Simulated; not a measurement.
# Pb2Ag2Br2O2, a composed functional: a self-consistent calculation at fixed positions

Program: an electronic-structure code (development build), plane waves with its own PAW datasets. The cell is strained, with displaced atoms. It was generated, and needn't be a real material.

## Input

Lengths are in Å, energies in eV and positions fractional. Keys for the starting density, mixing and convergence are left out.

```yaml
crystal:
  lattice:
    - [3.935464, -0.068979, -0.010295]
    - [-0.068979, 4.166931, 0.06699]
    - [-0.028628, 0.186278, 10.515655]
  atoms:
    - { symbol: Pb, position: [0.240524, 0.246823, 0.889467] }
    - { symbol: Pb, position: [0.735354, 0.756627, 0.106145] }
    - { symbol: Ag, position: [0.240562, 0.268401, 0.344905] }
    - { symbol: Ag, position: [0.764344, 0.75517, 0.650354] }
    - { symbol: Br, position: [0.265607, 0.262244, 0.587371] }
    - { symbol: Br, position: [0.741929, 0.756119, 0.402824] }
    - { symbol: O, position: [0.759495, 0.251437, 0.991672] }
    - { symbol: O, position: [0.264122, 0.768899, 0.999914] }
kpoints:
  mp_grid: { grid: [5, 4, 2], shift: [0.0, 0.5, 0.0] }
magnetization:
  spin_polarized: false
scf:
  occupations: { method: fermi_dirac }
  lower_state_search: "off"
hamiltonian:
  pseudopotentials: { kind: paw }
  xc:
    exchange: { pbe: { weight: 1.0, kappa: 1.129, mu: 0.1359 } }
    correlation: lda
basis:
  ecutwfc: 420
```

## Result

- Free energy: -45573.3499 eV per cell, -5696.6687 eV per atom (its zero depends on the PAW datasets)
- Energy extrapolated to zero smearing: -45573.3469 eV per cell
- Valence electrons: 92
- k-points at the start of the run: 20
- Spin: not polarised

Electrons near each atom are the smooth valence density's integral over a sphere (radii in Å: Pb 1.40, Ag 1.40, Br 1.40, O 0.95). The spheres may overlap, only waves up to 11 Å⁻¹ are summed, and the values aren't ionic charges.

| Atom | Electrons |
|---|---|
| Pb 1 | 12.05 |
| Pb 2 | 12.04 |
| Ag 3 | 17.92 |
| Ag 4 | 17.90 |
| Br 5 | 6.17 |
| Br 6 | 6.16 |
| O 7 | 5.67 |
| O 8 | 5.67 |

Long-wave Fourier components of the smooth valence density, as its integral over the cell times exp(-iG·r), in electrons:

| h k l | d, Å | Re | Im |
|---|---|---|---|
| 0 0 1 | 10.511 | 0.31 | -0.05 |
| 0 0 2 | 5.256 | 8.71 | 0.65 |
| 0 1 0 | 4.163 | -0.29 | 0.06 |
| 1 0 0 | 3.934 | 1.15 | -0.03 |
| 0 1 1 | 3.916 | -5.45 | 1.26 |
| 0 1 -1 | 3.827 | 9.05 | -1.53 |
| 1 0 -1 | 3.690 | 6.82 | -1.15 |
| 1 0 1 | 3.679 | -9.07 | 1.03 |
| 0 0 3 | 3.504 | 30.1 | 1.77 |
| 0 1 2 | 3.318 | 36.8 | -0.91 |
| 0 1 -2 | 3.211 | -34.1 | 2.45 |
| 1 0 -2 | 3.156 | -34.9 | -0.07 |
| 1 0 2 | 3.143 | 32.6 | 1.67 |
| 1 -1 0 | 2.909 | 35.5 | 2.95 |

This state isn't known to be the ground state.
